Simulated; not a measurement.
# B3C2Y4F2O2, PBE: a self-consistent calculation at fixed positions

Program: an electronic-structure code (development build), plane waves with its own PAW datasets. The cell is a stack of two films. It was generated, and needn't be a real material.

## Input

Lengths are in Å, energies in eV and positions fractional. Keys for the starting density, mixing and convergence are left out.

```yaml
crystal:
  lattice:
    - [4.58675, 0.064972, 0.047288]
    - [0.709901, 7.02047, 0.235273]
    - [0.066256, 0.206091, 6.212809]
  atoms:
    - { symbol: B, position: [0.53637, 0.745312, 0.233855] }
    - { symbol: C, position: [0.550443, 0.535188, 0.253815] }
    - { symbol: C, position: [0.496322, 0.954771, 0.158031] }
    - { symbol: B, position: [0.590061, 0.34085, 0.370589] }
    - { symbol: B, position: [0.446803, 0.185859, 0.128337] }
    - { symbol: "Y", position: [0.989388, 0.040548, 0.151567] }
    - { symbol: "Y", position: [0.111638, 0.521184, 0.285628] }
    - { symbol: "Y", position: [0.93562, 0.331555, 0.689068] }
    - { symbol: "Y", position: [0.42136, 0.771631, 0.702285] }
    - { symbol: F, position: [0.923374, 0.996666, 0.822624] }
    - { symbol: F, position: [0.423706, 0.138575, 0.589038] }
    - { symbol: O, position: [0.89727, 0.650974, 0.587954] }
    - { symbol: O, position: [0.450305, 0.460813, 0.809253] }
kpoints:
  mp_grid: { grid: [4, 3, 3], shift: [0.5, 0.5, 0.5] }
magnetization:
  spin_polarized: false
scf:
  occupations: { method: methfessel_paxton, width: 0.0476 }
  lower_state_search: "off"
hamiltonian:
  pseudopotentials: { kind: paw }
  xc: pbe
basis:
  ecutwfc: 420
```

## Result

- Free energy: -19118.8384 eV per cell, -1470.6799 eV per atom (its zero depends on the PAW datasets)
- Energy extrapolated to zero smearing: -19118.8377 eV per cell
- Valence electrons: 87
- k-points at the start of the run: 18
- Spin: not polarised

Electrons near each atom are the smooth valence density's integral over a sphere (radii in Å: B 1.15, C 1.06, Y 1.40, F 0.96, O 0.95). The spheres may overlap, only waves up to 11 Å⁻¹ are summed, and the values aren't ionic charges.

| Atom | Electrons |
|---|---|
| B 1 | 3.49 |
| C 2 | 4.31 |
| C 3 | 4.04 |
| B 4 | 3.04 |
| B 5 | 2.81 |
| Y 6 | 9.12 |
| Y 7 | 9.29 |
| Y 8 | 8.83 |
| Y 9 | 8.69 |
| F 10 | 6.72 |
| F 11 | 6.65 |
| O 12 | 5.63 |
| O 13 | 5.53 |

Long-wave Fourier components of the smooth valence density, as its integral over the cell times exp(-iG·r), in electrons:

| h k l | d, Å | Re | Im |
|---|---|---|---|
| 0 1 0 | 6.998 | -2.07 | -2.06 |
| 0 0 1 | 6.202 | -6.04 | 5.59 |
| 0 1 1 | 4.800 | 11.3 | 0.39 |
| 1 0 0 | 4.557 | 0.40 | -1.48 |
| 0 1 -1 | 4.498 | 9.71 | -1.64 |
| 1 1 0 | 4.034 | 2.66 | -1.97 |
| 1 0 1 | 3.696 | -0.99 | -0.95 |
| 1 0 -1 | 3.648 | 4.69 | 1.51 |
| 1 -1 0 | 3.634 | 1.51 | 5.18 |
| 0 2 0 | 3.499 | 11.3 | -5.26 |
| 1 1 1 | 3.462 | 18.2 | 4.66 |
| 1 1 -1 | 3.307 | 8.12 | -2.41 |
| 1 -1 -1 | 3.167 | 10.9 | 7.52 |
| 0 2 1 | 3.136 | 4.84 | -5.58 |

This state isn't known to be the ground state.
